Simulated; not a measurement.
# PbCsTa3, PBE: a self-consistent calculation at fixed positions

Program: an electronic-structure code (development build), plane waves with its own PAW datasets. The cell is a known structure type with other elements put in, then strained and with its atoms displaced. It was generated, and needn't be a real material.

## Input

Lengths are in Å, energies in eV and positions fractional. Keys for the starting density, mixing and convergence are left out.

```yaml
crystal:
  lattice:
    - [5.225288, 0.009904, 0.011318]
    - [0.009904, 5.237496, -0.017456]
    - [0.011318, -0.017456, 5.164196]
  atoms:
    - { symbol: Pb, position: [0.506725, 0.556592, 0.527991] }
    - { symbol: Cs, position: [0.021002, 0.041234, 0.977441] }
    - { symbol: Ta, position: [0.01198, 0.500029, 0.519495] }
    - { symbol: Ta, position: [0.477728, 0.021096, 0.516421] }
    - { symbol: Ta, position: [0.498579, 0.500102, 0.03354] }
kpoints:
  mp_grid: { grid: [4, 4, 4], shift: [0.5, 0.5, 0.5] }
magnetization:
  spin_polarized: false
scf:
  occupations: { method: methfessel_paxton, width: 0.0104 }
  lower_state_search: "off"
hamiltonian:
  pseudopotentials: { kind: paw }
  xc: pbe
basis:
  ecutwfc: 420
```

## Result

- Free energy: -47360.7066 eV per cell, -9472.1413 eV per atom (its zero depends on the PAW datasets)
- Energy extrapolated to zero smearing: -47360.7066 eV per cell
- Valence electrons: 62
- k-points at the start of the run: 32
- Spin: not polarised

Electrons near each atom are the smooth valence density's integral over a sphere (radii in Å: Pb 1.40, Cs 1.40, Ta 1.40). The spheres may overlap, only waves up to 11 Å⁻¹ are summed, and the values aren't ionic charges.

| Atom | Electrons |
|---|---|
| Pb 1 | 12.89 |
| Cs 2 | 6.73 |
| Ta 3 | 10.96 |
| Ta 4 | 11.01 |
| Ta 5 | 10.98 |

Long-wave Fourier components of the smooth valence density, as its integral over the cell times exp(-iG·r), in electrons:

| h k l | d, Å | Re | Im |
|---|---|---|---|
| 0 1 0 | 5.237 | -14.8 | 0.96 |
| 1 0 0 | 5.225 | -15.1 | -2.61 |
| 0 0 1 | 5.164 | -15.1 | 2.87 |
| 1 1 0 | 3.706 | 4.32 | -4.48 |
| 1 -1 0 | 3.692 | 5.17 | 1.85 |
| 0 1 -1 | 3.690 | 4.94 | -3.68 |
| 1 0 1 | 3.681 | 5.39 | 1.57 |
| 1 0 -1 | 3.665 | 5.02 | -0.05 |
| 0 1 1 | 3.665 | 4.31 | -2.50 |
| 1 -1 1 | 3.015 | 14.5 | -1.74 |
| 1 1 -1 | 3.013 | 14.4 | 2.64 |
| 1 1 1 | 3.009 | 15.7 | 0.21 |
| 1 -1 -1 | 2.992 | 15.0 | 0.49 |
| 0 2 0 | 2.619 | 22.8 | -6.63 |

This state isn't known to be the ground state.
